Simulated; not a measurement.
# SnPdSe, a composed functional: a self-consistent calculation at fixed positions

Program: an electronic-structure code (development build), plane waves with its own PAW datasets. The cell is a known structure type with other elements put in, then strained and with its atoms displaced. It was generated, and needn't be a real material.

## Input

Lengths are in Å, energies in eV and positions fractional. Keys for the starting density, mixing and convergence are left out.

```yaml
crystal:
  lattice:
    - [-0.023505, 3.292049, 3.283553]
    - [3.288527, -0.016747, 3.276794]
    - [3.260203, 3.256966, 0.011578]
  atoms:
    - { symbol: Sn, position: [0.964943, 0.051807, 0.032024] }
    - { symbol: Pd, position: [0.274867, 0.185714, 0.254225] }
    - { symbol: Se, position: [0.509235, 0.507014, 0.521445] }
kpoints:
  mp_grid: { grid: [3, 3, 3], shift: [0, 0, 0] }
magnetization:
  spin_polarized: false
scf:
  occupations: { method: fermi_dirac, width: 0.0132 }
hamiltonian:
  pseudopotentials: { kind: paw }
  xc: { exchange: pbe, correlation: pbe, exx: { coeff: 0.073 } }
basis:
  ecutwfc: 420
```

## Result

The hybrid ran on the mesh above. Its free energy and density were then corrected to a 5×5×5 mesh, by adding the change that a PBE run showed between the two meshes.

- Free energy: -18468.8035 eV per cell, -6156.2678 eV per atom (its zero depends on the PAW datasets)
- Valence electrons: 48
- k-points at the start of the run: 14
- Spin: not polarised

Electrons near each atom are the smooth valence density's integral over a sphere (radii in Å: Sn 1.40, Pd 1.40, Se 1.40). The spheres may overlap, only waves up to 11 Å⁻¹ are summed, and the values aren't ionic charges.

| Atom | Electrons |
|---|---|
| Sn 1 | 12.13 |
| Pd 2 | 17.33 |
| Se 3 | 14.88 |

Long-wave Fourier components of the smooth valence density, as its integral over the cell times exp(-iG·r), in electrons:

| h k l | d, Å | Re | Im |
|---|---|---|---|
| 1 0 0 | 3.814 | -5.09 | -10.6 |
| 0 1 0 | 3.803 | 2.16 | -15.1 |
| 1 1 1 | 3.778 | -5.83 | 13.2 |
| 0 0 1 | 3.760 | -3.17 | -13.8 |
| 0 1 1 | 3.286 | 7.25 | -11.0 |
| 1 0 1 | 3.283 | 7.69 | 0.23 |
| 1 1 0 | 3.274 | 7.96 | -5.15 |
| 1 -1 0 | 2.341 | 22.2 | -1.73 |
| 2 1 1 | 2.325 | 23.8 | -2.52 |
| 1 2 1 | 2.321 | 21.0 | -0.84 |
| 1 0 -1 | 2.318 | 23.5 | 2.06 |
| 0 1 -1 | 2.312 | 23.3 | 3.81 |
| 1 1 2 | 2.304 | 22.5 | -4.46 |
| 2 0 1 | 1.990 | 0.02 | 10.1 |

This state isn't known to be the ground state.
